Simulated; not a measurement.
# Ba2Zn2As2F2, LDA: a self-consistent calculation at fixed positions

Program: an electronic-structure code (development build), plane waves with its own PAW datasets. The cell is a known structure type with other elements put in, at an estimated volume. It was generated, and needn't be a real material.

## Input

Lengths are in Å, energies in eV and positions fractional. Keys for the starting density, mixing and convergence are left out.

```yaml
crystal:
  lattice:
    - [4.180678, 0.0, 0.0]
    - [0.0, 4.180678, 0.0]
    - [0.0, 0.0, 9.51281]
  atoms:
    - { symbol: Ba, position: [0.25, 0.25, 0.33177] }
    - { symbol: Ba, position: [0.75, 0.75, 0.66823] }
    - { symbol: Zn, position: [0.25, 0.75, 0.0] }
    - { symbol: Zn, position: [0.75, 0.25, 0.0] }
    - { symbol: As, position: [0.75, 0.75, 0.1491] }
    - { symbol: As, position: [0.25, 0.25, 0.8509] }
    - { symbol: F, position: [0.25, 0.75, 0.5] }
    - { symbol: F, position: [0.75, 0.25, 0.5] }
kpoints:
  mp_grid: { grid: [4, 4, 2], shift: [0.0, 0.0, 0.5] }
magnetization:
  spin_polarized: false
scf:
  occupations: { method: fermi_dirac }
  lower_state_search: "off"
hamiltonian:
  pseudopotentials: { kind: paw }
  xc: lda
total_charge: 1
basis:
  ecutwfc: 420
```

## Result

- Free energy: -29205.0864 eV per cell, -3650.6358 eV per atom (its zero depends on the PAW datasets)
- Energy extrapolated to zero smearing: -29205.0505 eV per cell
- Valence electrons: 87
- k-points at the start of the run: 6
- Spin: not polarised

Electrons near each atom are the smooth valence density's integral over a sphere (radii in Å: Ba 1.40, Zn 1.40, As 1.40, F 0.96). The spheres may overlap, only waves up to 11 Å⁻¹ are summed, and the values aren't ionic charges.

| Atom | Electrons |
|---|---|
| Ba 1 | 7.31 |
| Ba 2 | 7.31 |
| Zn 3 | 11.36 |
| Zn 4 | 11.36 |
| As 5 | 14.13 |
| As 6 | 14.13 |
| F 7 | 6.66 |
| F 8 | 6.66 |

Long-wave Fourier components of the smooth valence density, as its integral over the cell times exp(-iG·r), in electrons:

| h k l | d, Å | Re | Im |
|---|---|---|---|
| 0 0 1 | 9.513 | 17.5 | 0.00 |
| 0 0 2 | 4.756 | 19.4 | 0.00 |
| 0 1 1 | 3.827 | 10.0 | 0.00 |
| 0 1 -1 | 3.827 | -10.0 | 0.00 |
| 1 0 1 | 3.827 | 10.0 | 0.00 |
| 1 0 -1 | 3.827 | -10.0 | 0.00 |
| 0 0 3 | 3.171 | -6.20 | 0.00 |
| 0 1 2 | 3.140 | 26.1 | 0.00 |
| 0 1 -2 | 3.140 | -26.1 | 0.00 |
| 1 0 2 | 3.140 | 26.1 | 0.00 |
| 1 0 -2 | 3.140 | -26.1 | 0.00 |
| 1 1 0 | 2.956 | 0.96 | 0.00 |
| 1 -1 0 | 2.956 | -0.96 | 0.00 |
| 1 1 1 | 2.823 | -2.85 | 0.00 |

This state isn't known to be the ground state.
